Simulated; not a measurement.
# Sb4S4, r2SCAN: a self-consistent calculation at fixed positions

Program: an electronic-structure code (development build), plane waves with its own PAW datasets. The cell is disordered. It was generated, and needn't be a real material.

## Input

Lengths are in Å, energies in eV and positions fractional. Keys for the starting density, mixing and convergence are left out.

```yaml
crystal:
  lattice:
    - [5.680936, 1.324849, 0.164097]
    - [-0.95059, 6.87434, -1.62758]
    - [-0.605464, 0.806657, 5.441284]
  atoms:
    - { symbol: Sb, position: [0.02685, 0.276209, 0.112554] }
    - { symbol: Sb, position: [0.278355, 0.89856, 0.38109] }
    - { symbol: Sb, position: [0.970697, 0.845955, 0.86208] }
    - { symbol: Sb, position: [0.425571, 0.449263, 0.487741] }
    - { symbol: S, position: [0.525085, 0.614723, 0.008178] }
    - { symbol: S, position: [0.521512, 0.14748, 0.952972] }
    - { symbol: S, position: [0.73999, 0.079244, 0.456392] }
    - { symbol: S, position: [0.930257, 0.448414, 0.625813] }
kpoints:
  mp_grid: { grid: [3, 3, 3], shift: [0.0, 0.0, 0.5] }
magnetization:
  spin_polarized: false
scf:
  occupations: { method: fermi_dirac }
  lower_state_search: "off"
hamiltonian:
  pseudopotentials: { kind: paw }
  xc: r2scan
basis:
  ecutwfc: 500
```

## Result

- Free energy: -29615.2438 eV per cell, -3701.9055 eV per atom (its zero depends on the PAW datasets)
- Energy extrapolated to zero smearing: -29615.1506 eV per cell
- Valence electrons: 84
- k-points at the start of the run: 14
- Spin: not polarised

Electrons near each atom are the smooth valence density's integral over a sphere (radii in Å: Sb 1.40, S 1.32). The spheres may overlap, only waves up to 11 Å⁻¹ are summed, and the values aren't ionic charges.

| Atom | Electrons |
|---|---|
| Sb 1 | 12.73 |
| Sb 2 | 12.76 |
| Sb 3 | 12.71 |
| Sb 4 | 12.68 |
| S 5 | 4.98 |
| S 6 | 4.96 |
| S 7 | 4.98 |
| S 8 | 5.05 |

Long-wave Fourier components of the smooth valence density, as its integral over the cell times exp(-iG·r), in electrons:

| h k l | d, Å | Re | Im |
|---|---|---|---|
| 0 1 0 | 7.088 | 2.32 | -3.24 |
| 1 0 0 | 5.811 | 5.75 | -9.58 |
| 0 0 1 | 5.516 | -2.51 | -4.75 |
| 1 1 0 | 4.681 | 13.5 | -1.22 |
| 0 1 -1 | 4.499 | 13.8 | 0.66 |
| 1 -1 0 | 4.328 | 5.24 | -0.49 |
| 0 1 1 | 4.221 | -3.08 | -3.56 |
| 1 0 -1 | 4.084 | 26.7 | 4.01 |
| 1 0 1 | 3.923 | 5.71 | 13.4 |
| 1 1 -1 | 3.711 | 8.12 | -1.85 |
| 0 2 0 | 3.544 | 1.86 | 20.6 |
| 1 1 1 | 3.442 | -25.6 | -3.61 |
| 1 -1 1 | 3.422 | 13.3 | 10.2 |
| 1 -1 -1 | 3.388 | -4.26 | -2.94 |

This state isn't known to be the ground state.
